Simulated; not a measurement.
# LaH2, a composed functional: a self-consistent calculation at fixed positions

Program: an electronic-structure code (development build), plane waves with its own PAW datasets. The cell is a known structure type with other elements put in, at an estimated volume. It was generated, and needn't be a real material.

## Input

Lengths are in Å, energies in eV and positions fractional. Keys for the starting density, mixing and convergence are left out.

```yaml
crystal:
  lattice:
    - [0.0, 2.777804, 2.777804]
    - [2.777804, 0.0, 2.777804]
    - [2.777804, 2.777804, 0.0]
  atoms:
    - { symbol: La, position: [0.0, 0.0, 0.0] }
    - { symbol: H, position: [0.25, 0.25, 0.25] }
    - { symbol: H, position: [0.75, 0.75, 0.75] }
kpoints:
  mp_grid: { grid: [6, 6, 6], shift: [0.0, 0.0, 0.0] }
magnetization:
  spin_polarized: false
scf:
  occupations: { method: fermi_dirac }
  lower_state_search: "off"
hamiltonian:
  pseudopotentials: { kind: paw }
  xc: { exchange: r2scan, correlation: pbe }
basis:
  ecutwfc: 500
```

## Result

- Free energy: -6298.3971 eV per cell, -2099.4657 eV per atom (its zero depends on the PAW datasets)
- Energy extrapolated to zero smearing: -6298.3877 eV per cell
- Valence electrons: 13
- k-points at the start of the run: 16
- Spin: not polarised

Electrons near each atom are the smooth valence density's integral over a sphere (radii in Å: La 1.40, H 0.66). The spheres may overlap, only waves up to 11 Å⁻¹ are summed, and the values aren't ionic charges.

| Atom | Electrons |
|---|---|
| La 1 | 8.18 |
| H 2 | 0.70 |
| H 3 | 0.70 |

Long-wave Fourier components of the smooth valence density, as its integral over the cell times exp(-iG·r), in electrons:

| h k l | d, Å | Re | Im |
|---|---|---|---|
| 0 0 1 | 3.208 | 4.39 | 0.00 |
| 0 1 0 | 3.208 | 4.39 | 0.00 |
| 1 0 0 | 3.208 | 4.39 | 0.00 |
| 1 1 1 | 3.208 | 4.39 | 0.00 |
| 0 1 1 | 2.778 | 2.00 | 0.00 |
| 1 0 1 | 2.778 | 2.00 | 0.00 |
| 1 1 0 | 2.778 | 2.00 | 0.00 |
| 1 2 1 | 1.964 | 2.32 | 0.00 |
| 2 1 1 | 1.964 | 2.32 | 0.00 |
| 0 1 -1 | 1.964 | 2.32 | 0.00 |
| 1 0 -1 | 1.964 | 2.32 | 0.00 |
| 1 1 2 | 1.964 | 2.32 | 0.00 |
| 1 -1 0 | 1.964 | 2.32 | 0.00 |
| 0 1 2 | 1.675 | 0.51 | 0.00 |

This state isn't known to be the ground state.
